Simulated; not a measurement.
# B2Na2P4K4, a composed functional: a self-consistent calculation at fixed positions

Program: an electronic-structure code (development build), plane waves with its own PAW datasets. The cell matches entry 8103457 of the Crystallography Open Database, at 1.004 times its volume per atom.

## Input

Lengths are in Å, energies in eV and positions fractional. Keys for the starting density, mixing and convergence are left out.

```yaml
crystal:
  lattice:
    - [0.0, 5.010141, 0.0]
    - [6.289539, -2.505071, 0.0]
    - [-0.06386, 2.505071, -10.385897]
  atoms:
    - { symbol: B, position: [0.5, 0.0, 0.0] }
    - { symbol: Na, position: [0.29713, 0.46063, 0.86637] }
    - { symbol: Na, position: [0.70287, 0.53937, 0.13363] }
    - { symbol: P, position: [0.46684, 0.30779, 0.37411] }
    - { symbol: P, position: [0.53316, 0.69221, 0.62589] }
    - { symbol: K, position: [0.01732, 0.8547, 0.82006] }
    - { symbol: K, position: [0.98268, 0.1453, 0.17994] }
    - { symbol: B, position: [0.5, 0.5, 0.5] }
    - { symbol: P, position: [0.33593, 0.76023, 0.08837] }
    - { symbol: P, position: [0.66407, 0.23977, 0.91163] }
    - { symbol: K, position: [0.17723, 0.7629, 0.40844] }
    - { symbol: K, position: [0.82277, 0.2371, 0.59156] }
kpoints:
  mp_grid: { grid: [4, 3, 2], shift: [0.0, 0.5, 0.5] }
magnetization:
  spin_polarized: false
scf:
  occupations: { method: fermi_dirac, width: 0.1285 }
  lower_state_search: "off"
hamiltonian:
  pseudopotentials: { kind: paw }
  xc: { exchange: r2scan, correlation: pbesol }
basis:
  ecutwfc: 500
```

## Result

- Free energy: -12532.4989 eV per cell, -1044.3749 eV per atom (its zero depends on the PAW datasets)
- Energy extrapolated to zero smearing: -12532.4989 eV per cell
- Valence electrons: 80
- k-points at the start of the run: 12
- Spin: not polarised

Electrons near each atom are the smooth valence density's integral over a sphere (radii in Å: B 1.15, Na 1.40, P 1.39, K 1.40). The spheres may overlap, only waves up to 11 Å⁻¹ are summed, and the values aren't ionic charges.

| Atom | Electrons |
|---|---|
| B 1 | 3.05 |
| Na 2 | 8.27 |
| Na 3 | 8.27 |
| P 4 | 4.73 |
| P 5 | 4.73 |
| K 6 | 7.82 |
| K 7 | 7.82 |
| B 8 | 3.06 |
| P 9 | 4.76 |
| P 10 | 4.76 |
| K 11 | 7.84 |
| K 12 | 7.84 |

Long-wave Fourier components of the smooth valence density, as the integral over the cell of the density times exp(-iG·r), in electrons:

| h k l | d, Å | Re | Im |
|---|---|---|---|
| 0 0 1 | 10.386 | 5.94 | 0.00 |
| 0 1 0 | 6.289 | -7.84 | 0.00 |
| 0 1 -1 | 5.395 | 0.33 | 0.00 |
| 0 1 1 | 5.365 | -1.16 | 0.00 |
| 0 0 2 | 5.193 | 3.02 | 0.00 |
| 1 -1 1 | 4.544 | 0.18 | 0.00 |
| 1 0 0 | 4.544 | 0.18 | 0.00 |
| 1 0 1 | 4.540 | 0.91 | 0.00 |
| 1 -1 0 | 4.540 | 0.91 | 0.00 |
| 0 1 -2 | 4.016 | 1.54 | 0.00 |
| 0 1 2 | 3.992 | -6.90 | 0.00 |
| 1 0 -1 | 3.867 | -2.89 | 0.00 |
| 1 -1 2 | 3.867 | -2.89 | 0.00 |
| 1 0 2 | 3.859 | 11.8 | 0.00 |

This state isn't known to be the ground state.
